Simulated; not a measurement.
# F6Rb2Th, PBE: a self-consistent calculation at fixed positions

Program: an electronic-structure code (development build), plane waves with its own PAW datasets. The cell is strained, with displaced atoms. It was generated, and needn't be a real material.

## Input

Lengths are in Å, energies in eV and positions fractional. Keys for the starting density, mixing and convergence are left out.

```yaml
crystal:
  lattice:
    - [3.488531, 6.088372, -0.015353]
    - [-3.34481, 6.005394, -0.052004]
    - [0.020492, -0.021744, 3.898605]
  atoms:
    - { symbol: F, position: [0.212829, 0.771738, 0.505314] }
    - { symbol: F, position: [0.825672, 0.963926, 0.464432] }
    - { symbol: F, position: [0.964261, 0.244923, 0.51781] }
    - { symbol: Rb, position: [0.328301, 0.314876, 0.563284] }
    - { symbol: Rb, position: [0.659395, 0.672396, 0.478116] }
    - { symbol: F, position: [0.655826, 0.337675, 0.016672] }
    - { symbol: F, position: [0.378892, 0.023173, 0.989866] }
    - { symbol: F, position: [0.965409, 0.673174, 0.987331] }
    - { symbol: Th, position: [0.015808, 0.977024, 0.989789] }
kpoints:
  mp_grid: { grid: [3, 3, 5], shift: [0.5, 0.5, 0.5] }
magnetization:
  spin_polarized: false
scf:
  occupations: { method: gaussian, width: 0.104 }
  lower_state_search: "off"
hamiltonian:
  pseudopotentials: { kind: paw }
  xc: pbe
basis:
  ecutwfc: 420
```

## Result

- Free energy: -24632.9789 eV per cell, -2736.9977 eV per atom (its zero depends on the PAW datasets)
- Energy extrapolated to zero smearing: -24632.9789 eV per cell
- Valence electrons: 72
- k-points at the start of the run: 23
- Spin: not polarised

Electrons near each atom are the smooth valence density's integral over a sphere (radii in Å: F 0.96, Rb 1.40, Th 1.40). The spheres may overlap, only waves up to 11 Å⁻¹ are summed, and the values aren't ionic charges.

| Atom | Electrons |
|---|---|
| F 1 | 6.74 |
| F 2 | 6.74 |
| F 3 | 6.70 |
| Rb 4 | 7.49 |
| Rb 5 | 7.49 |
| F 6 | 6.67 |
| F 7 | 6.68 |
| F 8 | 6.70 |
| Th 9 | 8.41 |

Long-wave Fourier components of the smooth valence density, as its integral over the cell times exp(-iG·r), in electrons:

| h k l | d, Å | Re | Im |
|---|---|---|---|
| 1 1 0 | 6.045 | 7.38 | 1.92 |
| 1 0 0 | 6.010 | 10.2 | 2.29 |
| 0 1 0 | 5.887 | 9.79 | 1.54 |
| 0 0 1 | 3.898 | -4.68 | 1.51 |
| 2 1 0 | 3.508 | 8.08 | 8.37 |
| 1 2 0 | 3.435 | -1.30 | -1.29 |
| 1 -1 0 | 3.416 | 3.97 | -8.84 |
| 1 1 -1 | 3.293 | -1.60 | 3.40 |
| 1 0 1 | 3.276 | 1.70 | 1.23 |
| 0 1 -1 | 3.273 | -0.15 | -0.49 |
| 1 0 -1 | 3.265 | -6.34 | 0.42 |
| 1 1 1 | 3.259 | -2.13 | 0.03 |
| 0 1 1 | 3.228 | 3.78 | -2.24 |
| 2 2 0 | 3.023 | 2.93 | 1.10 |

This state isn't known to be the ground state.
